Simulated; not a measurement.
# C2PtRb2, a composed functional: a self-consistent calculation at fixed positions

Program: an electronic-structure code (development build), plane waves with its own PAW datasets. The cell matches entry 1526414 of the Crystallography Open Database, at 0.996 times its volume per atom.

## Input

Lengths are in Å, energies in eV and positions fractional. Keys for the starting density, mixing and convergence are left out.

```yaml
crystal:
  lattice:
    - [5.361201, 0.0, 0.0]
    - [-2.680601, 4.642939, 0.0]
    - [0.0, 0.0, 5.217105]
  atoms:
    - { symbol: C, position: [0.0, 0.0, 0.3794] }
    - { symbol: C, position: [0.0, 0.0, 0.6206] }
    - { symbol: Pt, position: [0.0, 0.0, 0.0] }
    - { symbol: Rb, position: [0.3333, 0.6667, 0.2758] }
    - { symbol: Rb, position: [0.6667, 0.3333, 0.7242] }
kpoints:
  mp_grid: { grid: [4, 4, 4], shift: [0.0, 0.0, 0.5] }
magnetization:
  spin_polarized: false
scf:
  occupations: { method: fermi_dirac }
  lower_state_search: "off"
hamiltonian:
  pseudopotentials: { kind: paw }
  xc:
    exchange: { pbe: { weight: 1.0, kappa: 0.719, mu: 0.2501 } }
    correlation: pbesol
basis:
  ecutwfc: 420
```

## Result

- Free energy: -19667.8136 eV per cell, -3933.5627 eV per atom (its zero depends on the PAW datasets)
- Energy extrapolated to zero smearing: -19667.8135 eV per cell
- Valence electrons: 44
- k-points at the start of the run: 20
- Spin: not polarised

Electrons near each atom are the smooth valence density's integral over a sphere (radii in Å: C 1.06, Pt 1.40, Rb 1.40). The spheres may overlap, only waves up to 11 Å⁻¹ are summed, and the values aren't ionic charges.

| Atom | Electrons |
|---|---|
| C 1 | 4.35 |
| C 2 | 4.35 |
| Pt 3 | 17.27 |
| Rb 4 | 7.47 |
| Rb 5 | 7.47 |

Long-wave Fourier components of the smooth valence density, as its integral over the cell times exp(-iG·r), in electrons:

| h k l | d, Å | Re | Im |
|---|---|---|---|
| 0 0 1 | 5.217 | 8.13 | 0.00 |
| 0 1 0 | 4.643 | 14.9 | 0.00 |
| 1 0 0 | 4.643 | 14.9 | 0.00 |
| 1 -1 0 | 4.643 | 14.9 | 0.00 |
| 0 1 1 | 3.468 | 17.6 | 0.00 |
| 0 1 -1 | 3.468 | 0.66 | 0.00 |
| 1 0 1 | 3.468 | 0.66 | 0.00 |
| 1 0 -1 | 3.468 | 17.6 | 0.00 |
| 1 -1 1 | 3.468 | 17.6 | 0.00 |
| 1 -1 -1 | 3.468 | 0.67 | 0.00 |
| 1 1 0 | 2.681 | 20.7 | 0.00 |
| 1 -2 0 | 2.681 | 20.7 | 0.00 |
| 2 -1 0 | 2.681 | 20.7 | 0.00 |
| 0 0 2 | 2.609 | 3.29 | 0.00 |

This state isn't known to be the ground state.
